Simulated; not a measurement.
# NiSnSb6, PBE: a self-consistent calculation at fixed positions

Program: an electronic-structure code (development build), plane waves with its own PAW datasets. The cell is a known structure type with other elements put in, then strained and with its atoms displaced. It was generated, and needn't be a real material.

## Input

Lengths are in Å, energies in eV and positions fractional. Keys for the starting density, mixing and convergence are left out.

```yaml
crystal:
  lattice:
    - [3.312177, 5.795822, -0.118319]
    - [-3.222752, 5.744193, 0.013636]
    - [-3.370062, 1.843698, 5.913537]
  atoms:
    - { symbol: Ni, position: [0.497539, 0.985043, 0.498875] }
    - { symbol: Sn, position: [0.036575, 0.947319, 0.041616] }
    - { symbol: Sb, position: [0.441155, 0.522823, 0.290879] }
    - { symbol: Sb, position: [0.974147, 0.151536, 0.262689] }
    - { symbol: Sb, position: [0.760987, 0.845728, 0.206117] }
    - { symbol: Sb, position: [0.563267, 0.449359, 0.735076] }
    - { symbol: Sb, position: [0.992593, 0.888659, 0.726202] }
    - { symbol: Sb, position: [0.175895, 0.202385, 0.76989] }
kpoints:
  mp_grid: { grid: [4, 4, 3], shift: [0.5, 0.5, 0.5] }
magnetization:
  spin_polarized: false
scf:
  occupations: { method: fermi_dirac }
  lower_state_search: "off"
hamiltonian:
  pseudopotentials: { kind: paw }
  xc: pbe
basis:
  ecutwfc: 420
```

## Result

- Free energy: -50760.9106 eV per cell, -6345.1138 eV per atom (its zero depends on the PAW datasets)
- Energy extrapolated to zero smearing: -50760.8187 eV per cell
- Valence electrons: 122
- k-points at the start of the run: 24
- Spin: not polarised

Electrons near each atom are the smooth valence density's integral over a sphere (radii in Å: Ni 1.38, Sn 1.40, Sb 1.40). The spheres may overlap, only waves up to 11 Å⁻¹ are summed, and the values aren't ionic charges.

| Atom | Electrons |
|---|---|
| Ni 1 | 17.09 |
| Sn 2 | 13.34 |
| Sb 3 | 13.23 |
| Sb 4 | 13.21 |
| Sb 5 | 13.14 |
| Sb 6 | 13.02 |
| Sb 7 | 13.20 |
| Sb 8 | 13.11 |

Long-wave Fourier components of the smooth valence density, as its integral over the cell times exp(-iG·r), in electrons:

| h k l | d, Å | Re | Im |
|---|---|---|---|
| 0 0 1 | 5.861 | -7.48 | -2.54 |
| 1 1 0 | 5.510 | 18.8 | -0.10 |
| 0 1 1 | 5.417 | 8.91 | -0.76 |
| 1 0 0 | 5.371 | 2.80 | 1.31 |
| 1 0 -1 | 4.894 | 14.5 | -1.57 |
| 1 1 1 | 4.784 | 19.5 | 1.30 |
| 0 1 0 | 4.696 | 29.2 | -0.51 |
| 1 1 -1 | 3.527 | 13.0 | 3.55 |
| 0 1 2 | 3.513 | 29.3 | -0.90 |
| 1 0 1 | 3.414 | 36.0 | 1.59 |
| 2 1 0 | 3.336 | 5.49 | -3.06 |
| 1 2 1 | 3.292 | -2.16 | 7.29 |
| 1 -1 -1 | 3.265 | -6.26 | -6.50 |
| 1 0 -2 | 3.056 | -20.9 | 3.29 |

This state isn't known to be the ground state.
